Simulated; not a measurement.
# LuTl2S4Br, PBE: a self-consistent calculation at fixed positions

Program: an electronic-structure code (development build), plane waves with its own PAW datasets. The cell is a known structure type with other elements put in, at an estimated volume. It was generated, and needn't be a real material.

## Input

Lengths are in Å, energies in eV and positions fractional. Keys for the starting density, mixing and convergence are left out.

```yaml
crystal:
  lattice:
    - [4.249668, 0.0, 0.0]
    - [0.0, 4.249668, 0.0]
    - [0.0, 0.0, 10.090859]
  atoms:
    - { symbol: Lu, position: [0.0, 0.0, 0.0] }
    - { symbol: Tl, position: [0.5, 0.5, 0.7293] }
    - { symbol: Tl, position: [0.5, 0.5, 0.2707] }
    - { symbol: S, position: [0.5, 0.0, 0.854] }
    - { symbol: S, position: [0.0, 0.5, 0.854] }
    - { symbol: S, position: [0.5, 0.0, 0.146] }
    - { symbol: S, position: [0.0, 0.5, 0.146] }
    - { symbol: Br, position: [0.0, 0.0, 0.5] }
kpoints:
  mp_grid: { grid: [4, 4, 2], shift: [0.0, 0.0, 0.0] }
magnetization:
  spin_polarized: false
scf:
  occupations: { method: fermi_dirac, width: 0.0506 }
  lower_state_search: "off"
hamiltonian:
  pseudopotentials: { kind: paw }
  xc: pbe
basis:
  ecutwfc: 420
```

## Result

- Free energy: -44012.7812 eV per cell, -5501.5977 eV per atom (its zero depends on the PAW datasets)
- Energy extrapolated to zero smearing: -44012.7540 eV per cell
- Valence electrons: 82
- k-points at the start of the run: 12
- Spin: not polarised

Electrons near each atom are the smooth valence density's integral over a sphere (radii in Å: Lu 1.40, Tl 1.40, S 1.32, Br 1.40). The spheres may overlap, only waves up to 11 Å⁻¹ are summed, and the values aren't ionic charges.

| Atom | Electrons |
|---|---|
| Lu 1 | 23.28 |
| Tl 2 | 11.44 |
| Tl 3 | 11.44 |
| S 4 | 5.54 |
| S 5 | 5.54 |
| S 6 | 5.54 |
| S 7 | 5.54 |
| Br 8 | 5.95 |

Long-wave Fourier components of the smooth valence density, as its integral over the cell times exp(-iG·r), in electrons:

| h k l | d, Å | Re | Im |
|---|---|---|---|
| 0 0 1 | 10.091 | 27.8 | 0.00 |
| 0 0 2 | 5.045 | 2.54 | 0.00 |
| 0 1 0 | 4.250 | 6.64 | 0.00 |
| 1 0 0 | 4.250 | 6.64 | 0.00 |
| 0 1 1 | 3.917 | 17.6 | 0.00 |
| 0 1 -1 | 3.917 | 17.6 | 0.00 |
| 1 0 1 | 3.917 | 17.6 | 0.00 |
| 1 0 -1 | 3.917 | 17.6 | 0.00 |
| 0 0 3 | 3.364 | 9.03 | 0.00 |
| 0 1 2 | 3.250 | 35.7 | 0.00 |
| 0 1 -2 | 3.250 | 35.7 | 0.00 |
| 1 0 2 | 3.250 | 35.7 | 0.00 |
| 1 0 -2 | 3.250 | 35.7 | 0.00 |
| 1 1 0 | 3.005 | 23.2 | 0.00 |

This state isn't known to be the ground state.
